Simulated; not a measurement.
# MnSiCu2S4, r2SCAN +U: a self-consistent calculation at fixed positions

Program: an electronic-structure code (development build), plane waves with its own PAW datasets. The cell is a known structure type with other elements put in, at an estimated volume. It was generated, and needn't be a real material.

## Input

Lengths are in Å, energies in eV and positions fractional. Keys for the starting density, mixing and convergence are left out.

```yaml
crystal:
  lattice:
    - [0.0, 5.358146, 0.0]
    - [5.358146, 0.0, 0.0]
    - [2.679073, 2.679073, -5.249851]
  atoms:
    - { symbol: Mn, position: [0.0, 0.0, 0.0] }
    - { symbol: Si, position: [0.5, 0.5, 0.0] }
    - { symbol: Cu, position: [0.75, 0.25, 0.5] }
    - { symbol: Cu, position: [0.25, 0.75, 0.5] }
    - { symbol: S, position: [0.3931, 0.3931, 0.7534] }
    - { symbol: S, position: [0.6069, 0.1465, 0.2466] }
    - { symbol: S, position: [0.8535, 0.8535, 0.7534] }
    - { symbol: S, position: [0.1465, 0.6069, 0.2466] }
kpoints:
  mp_grid: { grid: [4, 4, 4], shift: [0.0, 0.0, 0.5] }
magnetization:
  spin_polarized: true
scf:
  occupations: { method: gaussian, width: 0.0191 }
hamiltonian:
  pseudopotentials: { kind: paw }
  xc: r2scan
  hubbard:
    projectors: all-electron-ortho-atomic
    sites:
      - { species: Cu, l: d, u_eff: 2.44 }
      - { species: Mn, l: d, u_eff: 4.38 }
    double_counting: amf
basis:
  ecutwfc: 500
```

## Result

- Free energy: -21436.5441 eV per cell, -2679.5680 eV per atom (its zero depends on the PAW datasets)
- Energy extrapolated to zero smearing: -21436.5441 eV per cell
- Valence electrons: 81
- k-points at the start of the run: 32 (the crystal's symmetry wasn't imposed)
- Spin: collinear
- Total spin moment of the cell: about 1.0 μB

Electrons near each atom are the smooth valence density's integral over a sphere (radii in Å: Mn 1.40, Si 1.40, Cu 1.40, S 1.32). The spheres may overlap, only waves up to 11 Å⁻¹ are summed, and the values aren't ionic charges. The spin moments are the program's own, from other spheres that don't overlap.

| Atom | Electrons | Spin moment, μB |
|---|---|---|
| Mn 1 | 14.10 | 0.79 |
| Si 2 | 3.89 | 0.00 |
| Cu 3 | 18.72 | 0.03 |
| Cu 4 | 18.72 | 0.01 |
| S 5 | 5.56 | 0.01 |
| S 6 | 5.56 | 0.02 |
| S 7 | 5.55 | 0.02 |
| S 8 | 5.56 | 0.02 |

Long-wave Fourier components of the smooth valence density, as the integral over the cell of the density times exp(-iG·r), in electrons:

| h k l | d, Å | Re | Im |
|---|---|---|---|
| 0 0 1 | 5.250 | -18.6 | 0.00 |
| 0 1 0 | 4.773 | 8.75 | 0.00 |
| 0 1 1 | 4.773 | 8.75 | 0.00 |
| 1 0 0 | 4.773 | 8.75 | -0.01 |
| 1 0 1 | 4.773 | 8.75 | 0.00 |
| 1 1 1 | 3.789 | -18.6 | 0.00 |
| 1 -1 0 | 3.789 | -18.6 | -0.01 |
| 1 1 0 | 3.072 | 40.9 | 10.8 |
| 1 1 2 | 3.072 | 40.9 | -10.8 |
| 1 -1 1 | 3.072 | 40.9 | 10.8 |
| 1 -1 -1 | 3.072 | 40.9 | -10.8 |
| 0 1 2 | 2.930 | 10.2 | 0.01 |
| 0 1 -1 | 2.930 | 10.2 | -0.01 |
| 1 0 2 | 2.930 | 10.2 | 0.00 |

This state isn't known to be the ground state.
